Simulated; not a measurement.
# DyCr, BLYP: a self-consistent calculation at fixed positions

Program: an electronic-structure code (development build), plane waves with its own PAW datasets. The cell is a known structure type with other elements put in, at an estimated volume. It was generated, and needn't be a real material.

## Input

Lengths are in Å, energies in eV and positions fractional. Keys for the starting density, mixing and convergence are left out.

```yaml
crystal:
  lattice:
    - [0.0, 2.524849, 2.524849]
    - [2.524849, 0.0, 2.524849]
    - [2.524849, 2.524849, 0.0]
  atoms:
    - { symbol: Dy, position: [0.0, 0.0, 0.0] }
    - { symbol: Cr, position: [0.5, 0.5, 0.5] }
kpoints:
  mp_grid: { grid: [6, 6, 6], shift: [0.0, 0.0, 0.0] }
magnetization:
  spin_polarized: false
scf:
  occupations: { method: fermi_dirac, width: 0.0511 }
  lower_state_search: "off"
hamiltonian:
  pseudopotentials: { kind: paw }
  xc: blyp
basis:
  ecutwfc: 420
```

## Result

- Free energy: -14005.7707 eV per cell, -7002.8854 eV per atom (its zero depends on the PAW datasets)
- Energy extrapolated to zero smearing: -14005.7049 eV per cell
- Valence electrons: 34
- k-points at the start of the run: 16
- Spin: not polarised

Electrons near each atom are the smooth valence density's integral over a sphere (radii in Å: Dy 1.40, Cr 1.40). The spheres may overlap, only waves up to 11 Å⁻¹ are summed, and the values aren't ionic charges.

| Atom | Electrons |
|---|---|
| Dy 1 | 18.66 |
| Cr 2 | 13.88 |

Long-wave Fourier components of the smooth valence density, as its integral over the cell times exp(-iG·r), in electrons:

| h k l | d, Å | Re | Im |
|---|---|---|---|
| 0 0 1 | 2.915 | 3.15 | 0.00 |
| 0 1 0 | 2.915 | 3.15 | 0.00 |
| 1 0 0 | 2.915 | 3.15 | 0.00 |
| 1 1 1 | 2.915 | 3.15 | 0.00 |
| 0 1 1 | 2.525 | 19.3 | 0.00 |
| 1 0 1 | 2.525 | 19.3 | 0.00 |
| 1 1 0 | 2.525 | 19.3 | 0.00 |
| 0 1 -1 | 1.785 | 13.1 | 0.00 |
| 1 0 -1 | 1.785 | 13.1 | 0.00 |
| 1 1 2 | 1.785 | 13.1 | 0.00 |
| 1 2 1 | 1.785 | 13.1 | 0.00 |
| 1 -1 0 | 1.785 | 13.1 | 0.00 |
| 2 1 1 | 1.785 | 13.1 | 0.00 |
| 0 1 2 | 1.522 | 0.95 | 0.00 |

This state isn't known to be the ground state.
